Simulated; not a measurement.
# Au3Ga3Mg3, a composed functional: a self-consistent calculation at fixed positions

Program: an electronic-structure code (development build), plane waves with its own PAW datasets. The cell is a slab in vacuum. It was generated, and needn't be a real material.

## Input

Lengths are in Å, energies in eV and positions fractional. Keys for the starting density, mixing and convergence are left out.

```yaml
crystal:
  lattice:
    - [7.649881, 0.0, 0.0]
    - [-3.883465, -6.570134, 0.0]
    - [0.0, 0.0, 19.16358055]
  atoms:
    - { symbol: Au, position: [0.010895, 0.992007, 0.45047636] }
    - { symbol: Au, position: [0.690813, 0.352288, 0.52959355] }
    - { symbol: Au, position: [0.346359, 0.6329, 0.54335909] }
    - { symbol: Ga, position: [0.960105, 0.231445, 0.55645032] }
    - { symbol: Ga, position: [0.752527, 0.708832, 0.55040553] }
    - { symbol: Ga, position: [0.351986, 0.050344, 0.55389609] }
    - { symbol: Mg, position: [0.987966, 0.629867, 0.45705609] }
    - { symbol: Mg, position: [0.355272, 0.363827, 0.46354292] }
    - { symbol: Mg, position: [0.623283, 0.016864, 0.44354968] }
kpoints:
  mp_grid: { grid: [3, 3, 1], shift: [0.0, 0.5, 0.0] }
magnetization:
  spin_polarized: false
scf:
  occupations: { method: cold, width: 0.0737 }
  lower_state_search: "off"
hamiltonian:
  pseudopotentials: { kind: paw }
  xc:
    exchange: { pbe: { weight: 1.0, kappa: 1.282, mu: 0.1941 } }
    correlation: pbesol
efield:
  axis: 3
  dipole_correction: true
basis:
  ecutwfc: 420
```

## Result

- Free energy: -56510.2789 eV per cell, -6278.9199 eV per atom (its zero depends on the PAW datasets)
- Energy extrapolated to zero smearing: -56510.2789 eV per cell
- Valence electrons: 126
- k-points at the start of the run: 5
- Spin: not polarised

Electrons near each atom are the smooth valence density's integral over a sphere (radii in Å: Au 1.40, Ga 1.40, Mg 1.40). The spheres may overlap, only waves up to 11 Å⁻¹ are summed, and the values aren't ionic charges.

| Atom | Electrons |
|---|---|
| Au 1 | 17.79 |
| Au 2 | 17.97 |
| Au 3 | 17.75 |
| Ga 4 | 11.66 |
| Ga 5 | 11.79 |
| Ga 6 | 11.76 |
| Mg 7 | 8.87 |
| Mg 8 | 8.89 |
| Mg 9 | 8.70 |

Long-wave Fourier components of the smooth valence density, as its integral over the cell times exp(-iG·r), in electrons:

| h k l | d, Å | Re | Im |
|---|---|---|---|
| 0 0 1 | 19.164 | -119 | 7.27 |
| 0 0 2 | 9.582 | 99.9 | -13.4 |
| 1 -1 0 | 6.637 | 6.50 | -3.59 |
| 1 0 0 | 6.585 | 2.80 | 5.83 |
| 0 1 0 | 6.570 | 1.87 | -5.32 |
| 0 0 3 | 6.388 | -72.4 | 17.6 |
| 1 -1 1 | 6.271 | -7.63 | -0.45 |
| 1 -1 -1 | 6.271 | -4.44 | 8.14 |
| 1 0 1 | 6.228 | -2.61 | -11.8 |
| 1 0 -1 | 6.228 | -1.97 | 0.61 |
| 0 1 1 | 6.215 | 0.09 | -1.90 |
| 0 1 -1 | 6.215 | -1.86 | 12.2 |
| 1 -1 2 | 5.456 | 7.64 | 3.47 |
| 1 -1 -2 | 5.456 | 1.87 | -12.5 |

This state isn't known to be the ground state.
